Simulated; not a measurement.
# YPb3, a composed functional: a self-consistent calculation at fixed positions

Program: an electronic-structure code (development build), plane waves with its own PAW datasets. The cell matches entry 1522335 of the Crystallography Open Database, at 1.025 times its volume per atom.

## Input

Lengths are in Å, energies in eV and positions fractional. Keys for the starting density, mixing and convergence are left out.

```yaml
crystal:
  lattice:
    - [4.853259, 0.0, 0.0]
    - [0.0, 4.853259, 0.0]
    - [0.0, 0.0, 4.853259]
  atoms:
    - { symbol: "Y", position: [0.0, 0.0, 0.0] }
    - { symbol: Pb, position: [0.0, 0.5, 0.5] }
    - { symbol: Pb, position: [0.5, 0.0, 0.5] }
    - { symbol: Pb, position: [0.5, 0.5, 0.0] }
kpoints:
  mp_grid: { grid: [4, 4, 4], shift: [0.0, 0.0, 0.0] }
magnetization:
  spin_polarized: false
scf:
  occupations: { method: fermi_dirac }
  lower_state_search: "off"
hamiltonian:
  pseudopotentials: { kind: paw }
  xc:
    exchange: { pbe: { weight: 1.0, kappa: 0.693, mu: 0.253 } }
    correlation: lyp
basis:
  ecutwfc: 420
```

## Result

- Free energy: -39688.7078 eV per cell, -9922.1769 eV per atom (its zero depends on the PAW datasets)
- Energy extrapolated to zero smearing: -39688.6719 eV per cell
- Valence electrons: 53
- k-points at the start of the run: 10
- Spin: not polarised

Electrons near each atom are the smooth valence density's integral over a sphere (radii in Å: Y 1.40, Pb 1.40). The spheres may overlap, only waves up to 11 Å⁻¹ are summed, and the values aren't ionic charges.

| Atom | Electrons |
|---|---|
| Y 1 | 8.82 |
| Pb 2 | 12.10 |
| Pb 3 | 12.10 |
| Pb 4 | 12.10 |

Long-wave Fourier components of the smooth valence density, as its integral over the cell times exp(-iG·r), in electrons:

| h k l | d, Å | Re | Im |
|---|---|---|---|
| 0 0 1 | 4.853 | -2.87 | 0.00 |
| 0 1 0 | 4.853 | -2.87 | 0.00 |
| 1 0 0 | 4.853 | -2.87 | 0.00 |
| 0 1 1 | 3.432 | -2.60 | 0.00 |
| 0 1 -1 | 3.432 | -2.60 | 0.00 |
| 1 0 1 | 3.432 | -2.60 | 0.00 |
| 1 0 -1 | 3.432 | -2.60 | 0.00 |
| 1 1 0 | 3.432 | -2.60 | 0.00 |
| 1 -1 0 | 3.432 | -2.60 | 0.00 |
| 1 1 1 | 2.802 | 25.6 | 0.00 |
| 1 1 -1 | 2.802 | 25.6 | 0.00 |
| 1 -1 1 | 2.802 | 25.6 | 0.00 |
| 1 -1 -1 | 2.802 | 25.6 | 0.00 |
| 0 0 2 | 2.427 | 21.2 | 0.00 |

This state isn't known to be the ground state.
